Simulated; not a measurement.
# Sn2Mn2F12, PBE: a self-consistent calculation at fixed positions

Program: an electronic-structure code (development build), plane waves with its own PAW datasets. The cell matches entry 1537431 of the Crystallography Open Database, at 1.001 times its volume per atom.

## Input

Lengths are in Å, energies in eV and positions fractional. Keys for the starting density, mixing and convergence are left out.

```yaml
crystal:
  lattice:
    - [5.41122997, 3.12417012, 9.42614256]
    - [-2.70561499, 1.56208506, 4.71307128]
    - [0.0, -3.12417012, 4.71307128]
  atoms:
    - { symbol: Sn, position: [0.0, 0.0, 0.0] }
    - { symbol: Sn, position: [0.5, 0.0, 0.0] }
    - { symbol: Mn, position: [0.25, 0.5, 0.5], spin: 4.5 }
    - { symbol: Mn, position: [0.75, 0.5, 0.5], spin: -4.5 }
    - { symbol: F, position: [0.2105, 0.809, 0.019] }
    - { symbol: F, position: [0.7105, 0.809, 0.019] }
    - { symbol: F, position: [0.0095, 0.421, 0.809] }
    - { symbol: F, position: [0.5095, 0.421, 0.809] }
    - { symbol: F, position: [0.4045, 0.019, 0.421] }
    - { symbol: F, position: [0.9045, 0.019, 0.421] }
    - { symbol: F, position: [0.2895, 0.191, 0.981] }
    - { symbol: F, position: [0.7895, 0.191, 0.981] }
    - { symbol: F, position: [0.4905, 0.579, 0.191] }
    - { symbol: F, position: [0.9905, 0.579, 0.191] }
    - { symbol: F, position: [0.0955, 0.981, 0.579] }
    - { symbol: F, position: [0.5955, 0.981, 0.579] }
kpoints:
  mp_grid: { grid: [2, 4, 4], shift: [0.0, 0.5, 0.5] }
magnetization:
  spin_polarized: true
scf:
  occupations: { method: fermi_dirac }
hamiltonian:
  pseudopotentials: { kind: paw }
  xc: pbe
basis:
  ecutwfc: 420
```

## Result

- Free energy: -29548.6152 eV per cell, -1846.7884 eV per atom (its zero depends on the PAW datasets)
- Energy extrapolated to zero smearing: -29548.6152 eV per cell
- Valence electrons: 142
- k-points at the start of the run: 16
- Spin: collinear
- Total spin moment of the cell: about 0.0 μB

Electrons near each atom are the smooth valence density's integral over a sphere (radii in Å: Sn 1.40, Mn 1.40, F 0.96). The spheres may overlap, only waves up to 11 Å⁻¹ are summed, and the values aren't ionic charges. The spin moments are the program's own, from other spheres that don't overlap.

| Atom | Electrons | Spin moment, μB |
|---|---|---|
| Sn 1 | 12.45 | 0.00 |
| Sn 2 | 12.45 | 0.00 |
| Mn 3 | 13.33 | 4.51 |
| Mn 4 | 13.33 | -4.51 |
| F 5 | 6.67 | 0.01 |
| F 6 | 6.67 | -0.01 |
| F 7 | 6.67 | 0.01 |
| F 8 | 6.67 | -0.01 |
| F 9 | 6.67 | 0.01 |
| F 10 | 6.67 | -0.01 |
| F 11 | 6.67 | 0.01 |
| F 12 | 6.67 | -0.01 |
| F 13 | 6.67 | 0.01 |
| F 14 | 6.67 | -0.01 |
| F 15 | 6.67 | 0.01 |
| F 16 | 6.67 | -0.01 |

Long-wave Fourier components of the smooth valence density, as its integral over the cell times exp(-iG·r), in electrons:

| h k l | d, Å | Re | Im |
|---|---|---|---|
| 2 1 1 | 4.713 | -3.06 | 0.00 |
| 0 1 0 | 4.448 | 8.42 | 0.00 |
| 2 0 0 | 4.448 | 8.42 | 0.00 |
| 0 0 1 | 4.448 | 8.42 | 0.00 |
| 2 0 1 | 3.906 | 33.8 | 0.00 |
| 0 1 1 | 3.906 | 33.8 | 0.00 |
| 2 1 0 | 3.906 | 33.8 | 0.00 |
| 2 2 1 | 2.822 | 42.2 | 0.00 |
| 4 1 1 | 2.822 | 42.2 | 0.00 |
| 2 1 2 | 2.822 | 42.2 | 0.00 |
| 2 -1 0 | 2.706 | 6.59 | 0.00 |
| 0 1 -1 | 2.706 | 6.59 | 0.00 |
| 2 0 -1 | 2.706 | 6.59 | 0.00 |
| 2 2 2 | 2.421 | -14.0 | 0.00 |

This state isn't known to be the ground state.
